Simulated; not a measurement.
# Fe2C2O6, LDA: a self-consistent calculation at fixed positions

Program: an electronic-structure code (development build), plane waves with its own PAW datasets. The cell matches entry 9000098 of the Crystallography Open Database, at 0.971 times its volume per atom.

## Input

Lengths are in Å, energies in eV and positions fractional. Keys for the starting density, mixing and convergence are left out.

```yaml
crystal:
  lattice:
    - [2.32169361, 1.34042934, 5.07480718]
    - [-2.32169361, 1.34042934, 5.07480718]
    - [0.0, -2.68085867, 5.07480718]
  atoms:
    - { symbol: Fe, position: [0.0, 0.0, 0.0] }
    - { symbol: Fe, position: [0.5, 0.5, 0.5] }
    - { symbol: C, position: [0.25, 0.25, 0.25] }
    - { symbol: C, position: [0.75, 0.75, 0.75] }
    - { symbol: O, position: [0.5243, 0.9757, 0.25] }
    - { symbol: O, position: [0.25, 0.5243, 0.9757] }
    - { symbol: O, position: [0.9757, 0.25, 0.5243] }
    - { symbol: O, position: [0.4757, 0.0243, 0.75] }
    - { symbol: O, position: [0.75, 0.4757, 0.0243] }
    - { symbol: O, position: [0.0243, 0.75, 0.4757] }
kpoints:
  mp_grid: { grid: [5, 5, 5], shift: [0.0, 0.0, 0.0] }
magnetization:
  spin_polarized: false
scf:
  occupations: { method: tetrahedron }
  lower_state_search: "off"
hamiltonian:
  pseudopotentials: { kind: paw }
  xc: lda
basis:
  ecutwfc: 420
```

## Result

- Free energy: -12651.8459 eV per cell, -1265.1846 eV per atom (its zero depends on the PAW datasets)
- Valence electrons: 76
- k-points at the start of the run: 19
- Spin: not polarised

Electrons near each atom are the smooth valence density's integral over a sphere (radii in Å: Fe 1.40, C 1.06, O 0.95). The spheres may overlap, only waves up to 11 Å⁻¹ are summed, and the values aren't ionic charges.

| Atom | Electrons |
|---|---|
| Fe 1 | 15.56 |
| Fe 2 | 15.56 |
| C 3 | 6.09 |
| C 4 | 6.09 |
| O 5 | 5.93 |
| O 6 | 5.93 |
| O 7 | 5.93 |
| O 8 | 5.93 |
| O 9 | 5.93 |
| O 10 | 5.93 |

Long-wave Fourier components of the smooth valence density, as its integral over the cell times exp(-iG·r), in electrons:

| h k l | d, Å | Re | Im |
|---|---|---|---|
| 0 1 1 | 3.556 | 13.3 | 0.00 |
| 1 0 1 | 3.556 | 13.3 | 0.00 |
| 1 1 0 | 3.556 | 13.3 | 0.00 |
| 1 1 2 | 2.764 | 31.1 | 0.00 |
| 1 2 1 | 2.764 | 31.1 | 0.00 |
| 2 1 1 | 2.764 | 31.1 | 0.00 |
| 2 2 2 | 2.537 | -6.10 | 0.00 |
| 0 1 -1 | 2.322 | 13.0 | 0.00 |
| 1 0 -1 | 2.322 | 13.0 | 0.00 |
| 1 -1 0 | 2.322 | 13.0 | 0.00 |
| 0 1 2 | 2.111 | -14.6 | 0.00 |
| 1 0 2 | 2.111 | 14.6 | 0.00 |
| 1 2 0 | 2.111 | -14.6 | 0.00 |
| 2 1 0 | 2.111 | 14.6 | 0.00 |

This state isn't known to be the ground state.
